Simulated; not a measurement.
# Cu2Ga4, PBEsol: a self-consistent calculation at fixed positions

Program: an electronic-structure code (development build), plane waves with its own PAW datasets. The cell is a known structure type with other elements put in, at an estimated volume. It was generated, and needn't be a real material.

## Input

Lengths are in Å, energies in eV and positions fractional. Keys for the starting density, mixing and convergence are left out.

```yaml
crystal:
  lattice:
    - [-1.939844, 3.177187, 3.725886]
    - [3.879688, 0.0, 0.0]
    - [1.939844, 3.177187, -3.725886]
  atoms:
    - { symbol: Cu, position: [0.8116, 0.5616, 0.6884] }
    - { symbol: Cu, position: [0.1884, 0.4384, 0.3116] }
    - { symbol: Ga, position: [0.2117, 0.1608, 0.8901] }
    - { symbol: Ga, position: [0.6099, 0.1608, 0.2883] }
    - { symbol: Ga, position: [0.7883, 0.8392, 0.1099] }
    - { symbol: Ga, position: [0.3901, 0.8392, 0.7117] }
kpoints:
  mp_grid: { grid: [4, 5, 4], shift: [0.5, 0.0, 0.5] }
magnetization:
  spin_polarized: false
scf:
  occupations: { method: fermi_dirac }
  lower_state_search: "off"
hamiltonian:
  pseudopotentials: { kind: paw }
  xc: pbesol
basis:
  ecutwfc: 420
```

## Result

- Free energy: -28148.5188 eV per cell, -4691.4198 eV per atom (its zero depends on the PAW datasets)
- Energy extrapolated to zero smearing: -28148.4756 eV per cell
- Valence electrons: 90
- k-points at the start of the run: 26
- Spin: not polarised

Electrons near each atom are the smooth valence density's integral over a sphere (radii in Å: Cu 1.40, Ga 1.40). The spheres may overlap, only waves up to 11 Å⁻¹ are summed, and the values aren't ionic charges.

| Atom | Electrons |
|---|---|
| Cu 1 | 18.21 |
| Cu 2 | 18.21 |
| Ga 3 | 12.29 |
| Ga 4 | 12.29 |
| Ga 5 | 12.29 |
| Ga 6 | 12.29 |

Long-wave Fourier components of the smooth valence density, as its integral over the cell times exp(-iG·r), in electrons:

| h k l | d, Å | Re | Im |
|---|---|---|---|
| 0 0 1 | 4.835 | -1.03 | 0.00 |
| 1 0 0 | 4.835 | 1.03 | 0.00 |
| 1 0 -1 | 3.726 | 5.06 | 0.00 |
| 0 1 0 | 3.441 | -7.82 | 0.00 |
| 1 -1 -1 | 3.441 | -7.81 | 0.00 |
| 1 0 1 | 3.177 | 0.22 | 0.00 |
| 0 1 -1 | 2.475 | 27.5 | 0.00 |
| 1 1 0 | 2.475 | -27.5 | 0.00 |
| 1 -1 -2 | 2.475 | 27.6 | 0.00 |
| 2 -1 -1 | 2.475 | -27.6 | 0.00 |
| 0 0 2 | 2.418 | -29.7 | 0.00 |
| 2 0 0 | 2.418 | -29.7 | 0.00 |
| 0 1 2 | 2.334 | 36.7 | 0.00 |
| 1 1 1 | 2.334 | 36.7 | 0.00 |

This state isn't known to be the ground state.
